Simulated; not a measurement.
# YbB2Ru3, PBE: a self-consistent calculation at fixed positions

Program: an electronic-structure code (development build), plane waves with its own PAW datasets. The cell matches entry 4331432 of the Crystallography Open Database, at 0.973 times its volume per atom.

## Input

Lengths are in Å, energies in eV and positions fractional. Keys for the starting density, mixing and convergence are left out.

```yaml
crystal:
  lattice:
    - [2.702051, 4.680087, 0.0]
    - [-2.702051, 4.680087, 0.0]
    - [0.0, 0.0, 2.975526]
  atoms:
    - { symbol: Yb, position: [0.0, 0.0, 0.0] }
    - { symbol: B, position: [0.3333, 0.3334, 0.0] }
    - { symbol: B, position: [0.6666, 0.6667, 0.0] }
    - { symbol: Ru, position: [0.5, 0.5, 0.5] }
    - { symbol: Ru, position: [0.5, 0.0, 0.5] }
    - { symbol: Ru, position: [0.0, 0.5, 0.5] }
kpoints:
  mp_grid: { grid: [4, 4, 6], shift: [0.0, 0.0, 0.5] }
magnetization:
  spin_polarized: false
scf:
  occupations: { method: fermi_dirac }
  lower_state_search: "off"
hamiltonian:
  pseudopotentials: { kind: paw }
  xc: pbe
basis:
  ecutwfc: 420
```

## Result

- Free energy: -31744.9617 eV per cell, -5290.8269 eV per atom (its zero depends on the PAW datasets)
- Energy extrapolated to zero smearing: -31744.8429 eV per cell
- Valence electrons: 78
- k-points at the start of the run: 21
- Spin: not polarised

Electrons near each atom are the smooth valence density's integral over a sphere (radii in Å: Yb 1.40, B 1.15, Ru 1.40). The spheres may overlap, only waves up to 11 Å⁻¹ are summed, and the values aren't ionic charges.

| Atom | Electrons |
|---|---|
| Yb 1 | 22.19 |
| B 2 | 3.30 |
| B 3 | 3.30 |
| Ru 4 | 15.63 |
| Ru 5 | 15.63 |
| Ru 6 | 15.63 |

Long-wave Fourier components of the smooth valence density, as its integral over the cell times exp(-iG·r), in electrons:

| h k l | d, Å | Re | Im |
|---|---|---|---|
| 0 1 0 | 4.680 | 5.05 | 0.00 |
| 1 0 0 | 4.680 | 5.05 | 0.00 |
| 1 1 0 | 4.680 | 5.05 | 0.00 |
| 0 0 1 | 2.975 | -9.64 | 0.00 |
| 1 -1 0 | 2.702 | 8.79 | 0.00 |
| 1 2 0 | 2.702 | 8.79 | 0.00 |
| 2 1 0 | 2.702 | 8.79 | 0.00 |
| 0 1 1 | 2.511 | 21.5 | 0.00 |
| 0 1 -1 | 2.511 | 21.5 | 0.00 |
| 1 0 1 | 2.511 | 21.5 | 0.00 |
| 1 0 -1 | 2.511 | 21.5 | 0.00 |
| 1 1 1 | 2.511 | 21.5 | 0.00 |
| 1 1 -1 | 2.511 | 21.5 | 0.00 |
| 0 2 0 | 2.340 | 34.7 | 0.00 |

This state isn't known to be the ground state.
